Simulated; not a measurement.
# Zr2Be4, a composed functional: a self-consistent calculation at fixed positions

Program: an electronic-structure code (development build), plane waves with its own PAW datasets. The cell is a known structure type with other elements put in, at an estimated volume. It was generated, and needn't be a real material.

## Input

Lengths are in Å, energies in eV and positions fractional. Keys for the starting density, mixing and convergence are left out.

```yaml
crystal:
  lattice:
    - [0.0, 3.352071, 3.352071]
    - [3.352071, 0.0, 3.352071]
    - [3.352071, 3.352071, 0.0]
  atoms:
    - { symbol: Zr, position: [0.0, 0.0, 0.0] }
    - { symbol: Zr, position: [0.25, 0.25, 0.25] }
    - { symbol: Be, position: [0.625, 0.625, 0.625] }
    - { symbol: Be, position: [0.125, 0.625, 0.625] }
    - { symbol: Be, position: [0.625, 0.625, 0.125] }
    - { symbol: Be, position: [0.625, 0.125, 0.625] }
kpoints:
  mp_grid: { grid: [5, 5, 5], shift: [0.0, 0.0, 0.0] }
magnetization:
  spin_polarized: false
scf:
  occupations: { method: gaussian, width: 0.1022 }
  lower_state_search: "off"
hamiltonian:
  pseudopotentials: { kind: paw }
  xc: { exchange: r2scan, correlation: pbesol }
basis:
  ecutwfc: 500
```

## Result

- Free energy: -8779.5597 eV per cell, -1463.2600 eV per atom (its zero depends on the PAW datasets)
- Energy extrapolated to zero smearing: -8779.5477 eV per cell
- Valence electrons: 32
- k-points at the start of the run: 10
- Spin: not polarised

Electrons near each atom are the smooth valence density's integral over a sphere (radii in Å: Zr 1.40, Be 1.31). The spheres may overlap, only waves up to 11 Å⁻¹ are summed, and the values aren't ionic charges.

| Atom | Electrons |
|---|---|
| Zr 1 | 10.23 |
| Zr 2 | 10.23 |
| Be 3 | 2.11 |
| Be 4 | 2.11 |
| Be 5 | 2.11 |
| Be 6 | 2.11 |

Long-wave Fourier components of the smooth valence density, as the integral over the cell of the density times exp(-iG·r), in electrons:

| h k l | d, Å | Re | Im |
|---|---|---|---|
| 1 1 1 | 3.871 | 6.17 | 6.17 |
| 0 0 1 | 3.871 | 6.17 | -6.17 |
| 0 1 0 | 3.871 | 6.17 | -6.17 |
| 1 0 0 | 3.871 | 6.17 | -6.17 |
| 1 2 1 | 2.370 | 8.43 | 0.00 |
| 2 1 1 | 2.370 | 8.43 | 0.00 |
| 0 1 -1 | 2.370 | 8.43 | 0.00 |
| 1 0 -1 | 2.370 | 8.43 | 0.00 |
| 1 1 2 | 2.370 | 8.43 | 0.00 |
| 1 -1 0 | 2.370 | 8.43 | 0.00 |
| 0 2 1 | 2.021 | 3.35 | 3.35 |
| 1 2 2 | 2.021 | 3.35 | -3.35 |
| 2 0 1 | 2.021 | 3.35 | 3.35 |
| 2 1 2 | 2.021 | 3.35 | -3.35 |

This state isn't known to be the ground state.
